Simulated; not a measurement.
# CsO3I, PBE: a self-consistent calculation at fixed positions

Program: an electronic-structure code (development build), plane waves with its own PAW datasets. The cell is a crystal's, with a point defect. It was generated, and needn't be a real material.

## Input

Lengths are in Å, energies in eV and positions fractional. Keys for the starting density, mixing and convergence are left out.

```yaml
crystal:
  lattice:
    - [3.332296, 1.780564, 2.665473]
    - [-3.53351, 1.91434, 2.817363]
    - [0.015246, -3.673018, 2.725937]
  atoms:
    - { symbol: Cs, position: [0.288903, 0.310848, 0.295045] }
    - { symbol: O, position: [0.796214, 0.817128, 0.824277] }
    - { symbol: O, position: [0.789187, 0.40242, 0.826438] }
    - { symbol: I, position: [0.825416, 0.828963, 0.3788] }
    - { symbol: O, position: [0.399605, 0.816517, 0.800414] }
kpoints:
  mp_grid: { grid: [4, 4, 4], shift: [0.0, 0.5, 0.0] }
magnetization:
  spin_polarized: false
scf:
  occupations: { method: fermi_dirac }
hamiltonian:
  pseudopotentials: { kind: paw }
  xc: pbe
basis:
  ecutwfc: 420
```

## Result

- Free energy: -14875.8750 eV per cell, -2975.1750 eV per atom (its zero depends on the PAW datasets)
- Energy extrapolated to zero smearing: -14875.7889 eV per cell
- Valence electrons: 44
- k-points at the start of the run: 32
- Spin: not polarised

Electrons near each atom are the smooth valence density's integral over a sphere (radii in Å: Cs 1.40, O 0.95, I 1.40). The spheres may overlap, only waves up to 11 Å⁻¹ are summed, and the values aren't ionic charges.

| Atom | Electrons |
|---|---|
| Cs 1 | 6.74 |
| O 2 | 5.36 |
| O 3 | 5.25 |
| I 4 | 15.05 |
| O 5 | 5.27 |

Long-wave Fourier components of the smooth valence density, as the integral over the cell of the density times exp(-iG·r), in electrons:

| h k l | d, Å | Re | Im |
|---|---|---|---|
| 0 1 0 | 4.902 | 4.14 | 13.0 |
| 1 0 0 | 4.617 | 3.13 | 13.3 |
| 0 0 1 | 4.569 | -4.61 | 0.02 |
| 1 -1 0 | 3.428 | 11.6 | 0.63 |
| 0 1 1 | 3.390 | -5.70 | -6.40 |
| 1 0 1 | 3.311 | -5.28 | -6.86 |
| 1 1 0 | 3.298 | -9.65 | 5.02 |
| 0 1 -1 | 3.297 | -1.90 | -1.80 |
| 1 0 -1 | 3.188 | -1.62 | 1.13 |
| 1 -1 1 | 2.753 | -7.72 | -11.9 |
| 1 1 1 | 2.734 | 15.3 | -2.80 |
| 1 -1 -1 | 2.731 | -8.52 | 10.6 |
| 1 1 -1 | 2.618 | -7.15 | -12.0 |
| 0 2 0 | 2.451 | -9.16 | 17.0 |

This state isn't known to be the ground state.
